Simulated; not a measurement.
# CrK4As2, PBE: a self-consistent calculation at fixed positions

Program: an electronic-structure code (development build), plane waves with its own PAW datasets. The cell is a known structure type with other elements put in, at an estimated volume. It was generated, and needn't be a real material.

## Input

Lengths are in Å, energies in eV and positions fractional. Keys for the starting density, mixing and convergence are left out.

```yaml
crystal:
  lattice:
    - [2.872466, 4.975256, 0.0]
    - [-2.872466, 4.975256, 0.0]
    - [0.0, -3.316834, 8.697239]
  atoms:
    - { symbol: Cr, position: [0.0, 0.0, 0.0] }
    - { symbol: K, position: [0.37615, 0.37615, 0.12845] }
    - { symbol: K, position: [0.62385, 0.62385, 0.87155] }
    - { symbol: As, position: [0.07985, 0.07985, 0.23955] }
    - { symbol: As, position: [0.92015, 0.92015, 0.76045] }
    - { symbol: K, position: [0.20833, 0.20833, 0.62499] }
    - { symbol: K, position: [0.79167, 0.79167, 0.37501] }
kpoints:
  mp_grid: { grid: [4, 4, 2], shift: [0.5, 0.5, 0.5] }
magnetization:
  spin_polarized: false
scf:
  occupations: { method: fermi_dirac }
  lower_state_search: "off"
hamiltonian:
  pseudopotentials: { kind: paw }
  xc: pbe
basis:
  ecutwfc: 420
```

## Result

- Free energy: -19240.4276 eV per cell, -2748.6325 eV per atom (its zero depends on the PAW datasets)
- Energy extrapolated to zero smearing: -19240.2908 eV per cell
- Valence electrons: 80
- k-points at the start of the run: 10
- Spin: not polarised

Electrons near each atom are the smooth valence density's integral over a sphere (radii in Å: Cr 1.40, K 1.40, As 1.40). The spheres may overlap, only waves up to 11 Å⁻¹ are summed, and the values aren't ionic charges.

| Atom | Electrons |
|---|---|
| Cr 1 | 13.77 |
| K 2 | 7.85 |
| K 3 | 7.85 |
| As 4 | 14.31 |
| As 5 | 14.31 |
| K 6 | 7.83 |
| K 7 | 7.83 |

Long-wave Fourier components of the smooth valence density, as its integral over the cell times exp(-iG·r), in electrons:

| h k l | d, Å | Re | Im |
|---|---|---|---|
| 0 0 1 | 8.697 | 15.0 | 0.00 |
| 0 1 0 | 4.887 | 28.3 | 0.00 |
| 1 0 0 | 4.887 | 28.3 | 0.00 |
| 1 1 -1 | 4.887 | 28.3 | 0.00 |
| 0 1 -1 | 4.649 | 13.7 | 0.00 |
| 1 0 -1 | 4.649 | 13.7 | 0.00 |
| 1 1 0 | 4.649 | 13.7 | 0.00 |
| 0 0 2 | 4.349 | -13.6 | 0.00 |
| 0 1 1 | 3.956 | -5.42 | 0.00 |
| 1 0 1 | 3.956 | -5.42 | 0.00 |
| 1 1 -2 | 3.956 | -5.41 | 0.00 |
| 0 1 -2 | 3.601 | 12.0 | 0.00 |
| 1 0 -2 | 3.601 | 12.0 | 0.00 |
| 1 1 1 | 3.601 | 12.0 | 0.00 |

This state isn't known to be the ground state.
